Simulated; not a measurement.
# Ni3V, PBE: a self-consistent calculation at fixed positions

Program: an electronic-structure code (development build), plane waves with its own PAW datasets. The cell is strained, with displaced atoms. It was generated, and needn't be a real material.

## Input

Lengths are in Å, energies in eV and positions fractional. Keys for the starting density, mixing and convergence are left out.

```yaml
crystal:
  lattice:
    - [0.028324, 3.457647, -0.007414]
    - [3.478069, 0.028324, 0.002586]
    - [1.750559, 1.750547, -3.71887]
  atoms:
    - { symbol: Ni, position: [0.504531, 0.538065, 0.032276], spin: 2, spin_axis: [0.04444, 0.99707, -0.06234] }
    - { symbol: V, position: [0.006859, 0.063143, 0.015978], spin: 2, spin_axis: [-0.69225, -0.36506, -0.62252] }
    - { symbol: Ni, position: [0.74717, 0.211365, 0.534992], spin: 2, spin_axis: [-0.40106, 0.68665, -0.60635] }
    - { symbol: Ni, position: [0.173263, 0.771242, 0.560701], spin: 2, spin_axis: [-0.00863, -0.39507, 0.91861] }
kpoints:
  mp_grid: { grid: [6, 6, 5], shift: [0.5, 0.5, 0.0] }
magnetization:
  noncollinear: true
  spin_orbit: false
scf:
  occupations: { method: fermi_dirac }
hamiltonian:
  pseudopotentials: { kind: paw }
  xc: pbe
basis:
  ecutwfc: 420
```

## Result

- Free energy: -20431.7508 eV per cell, -5107.9377 eV per atom (its zero depends on the PAW datasets)
- Energy extrapolated to zero smearing: -20431.6963 eV per cell
- Valence electrons: 67
- k-points at the start of the run: 180
- Spin: spinor wavefunctions, with every site's spin moment under 0.01 μB

Electrons near each atom are the smooth valence density's integral over a sphere (radii in Å: Ni 1.38, V 1.40). The spheres may overlap, only waves up to 11 Å⁻¹ are summed, and the values aren't ionic charges.

| Atom | Electrons |
|---|---|
| Ni 1 | 18.11 |
| V 2 | 12.55 |
| Ni 3 | 18.20 |
| Ni 4 | 18.22 |

Long-wave Fourier components of the smooth valence density, as the integral over the cell of the density times exp(-iG·r), in electrons:

| h k l | d, Å | Re | Im |
|---|---|---|---|
| 0 0 1 | 3.716 | -4.27 | 4.85 |
| 0 1 0 | 3.152 | -0.39 | 0.25 |
| 0 1 1 | 3.148 | -12.2 | 3.66 |
| 1 0 1 | 3.140 | -9.24 | 2.18 |
| 1 0 0 | 3.130 | 0.89 | 1.62 |
| 1 1 1 | 2.472 | -7.46 | -9.29 |
| 1 -1 0 | 2.432 | -3.29 | 0.66 |
| 1 1 2 | 2.060 | 33.3 | -16.3 |
| 1 1 0 | 2.057 | 35.9 | 1.09 |
| 1 -1 1 | 2.039 | 36.0 | -0.57 |
| 1 -1 -1 | 2.031 | 31.1 | 15.6 |
| 0 1 -1 | 2.019 | -7.16 | -2.09 |
| 1 0 2 | 2.018 | -2.61 | 2.55 |
| 0 1 2 | 2.017 | 2.46 | -0.65 |

This state isn't known to be the ground state.
